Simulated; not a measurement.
# Cl7Na6Mn, a composed functional: a self-consistent calculation at fixed positions

Program: an electronic-structure code (development build), plane waves with its own PAW datasets. The cell is a crystal's, with a point defect. It was generated, and needn't be a real material.

## Input

Lengths are in Å, energies in eV and positions fractional. Keys for the starting density, mixing and convergence are left out.

```yaml
crystal:
  lattice:
    - [0.062303, 5.705322, 5.691714]
    - [5.642914, 0.068074, 5.685943]
    - [5.668355, 5.724992, 0.042633]
  atoms:
    - { symbol: Cl, position: [0.255929, 0.238922, 0.265029] }
    - { symbol: Cl, position: [0.766802, 0.717184, 0.759439] }
    - { symbol: Na, position: [0.518424, 0.009157, 0.99055] }
    - { symbol: Na, position: [0.514226, 0.99454, 0.506118] }
    - { symbol: Na, position: [0.994503, 0.5115, 0.506335] }
    - { symbol: Na, position: [0.973511, 0.519652, 0.032497] }
    - { symbol: Na, position: [0.52836, 0.48226, 0.021662] }
    - { symbol: Na, position: [0.987539, 0.011487, 0.51095] }
    - { symbol: Cl, position: [0.760977, 0.254982, 0.226442] }
    - { symbol: Cl, position: [0.221296, 0.795855, 0.227755] }
    - { symbol: Cl, position: [0.205397, 0.78604, 0.772461] }
    - { symbol: Cl, position: [0.7423, 0.24546, 0.76629] }
    - { symbol: Cl, position: [0.228344, 0.245826, 0.775648] }
    - { symbol: Mn, position: [0.99895, 0.986117, 0.019386] }
kpoints:
  mp_grid: { grid: [3, 3, 3], shift: [0.0, 0.0, 0.5] }
magnetization:
  spin_polarized: false
scf:
  occupations: { method: fermi_dirac, width: 0.0507 }
  lower_state_search: "off"
hamiltonian:
  pseudopotentials: { kind: paw }
  xc: { exchange: r2scan, correlation: pbesol }
total_charge: 1
basis:
  ecutwfc: 500
```

## Result

- Free energy: -20481.1637 eV per cell, -1462.9403 eV per atom (its zero depends on the PAW datasets)
- Energy extrapolated to zero smearing: -20481.1278 eV per cell
- Valence electrons: 117
- k-points at the start of the run: 14
- Spin: not polarised

Electrons near each atom are the smooth valence density's integral over a sphere (radii in Å: Cl 1.28, Na 1.40, Mn 1.40). The spheres may overlap, only waves up to 11 Å⁻¹ are summed, and the values aren't ionic charges.

| Atom | Electrons |
|---|---|
| Cl 1 | 6.24 |
| Cl 2 | 6.27 |
| Na 3 | 8.20 |
| Na 4 | 8.16 |
| Na 5 | 8.21 |
| Na 6 | 8.18 |
| Na 7 | 8.28 |
| Na 8 | 8.22 |
| Cl 9 | 6.24 |
| Cl 10 | 6.22 |
| Cl 11 | 6.21 |
| Cl 12 | 6.22 |
| Cl 13 | 6.20 |
| Mn 14 | 13.72 |

Long-wave Fourier components of the smooth valence density, as its integral over the cell times exp(-iG·r), in electrons:

| h k l | d, Å | Re | Im |
|---|---|---|---|
| 1 1 1 | 6.599 | 15.3 | -7.12 |
| 0 0 1 | 6.534 | 17.2 | 3.78 |
| 1 0 0 | 6.503 | 17.7 | -0.66 |
| 0 1 0 | 6.495 | 15.9 | -6.01 |
| 1 0 1 | 5.681 | -8.35 | 1.44 |
| 1 1 0 | 5.667 | 3.37 | 0.31 |
| 0 1 1 | 5.624 | -8.10 | 1.16 |
| 2 1 1 | 4.029 | 2.71 | -0.18 |
| 1 1 2 | 4.028 | -7.51 | -2.02 |
| 1 2 1 | 4.005 | 2.10 | 3.51 |
| 0 1 -1 | 3.995 | 2.41 | -0.28 |
| 1 0 -1 | 3.979 | 2.50 | 2.31 |
| 1 -1 0 | 3.966 | -6.79 | -9.44 |
| 2 1 2 | 3.446 | 9.76 | -3.72 |

This state isn't known to be the ground state.
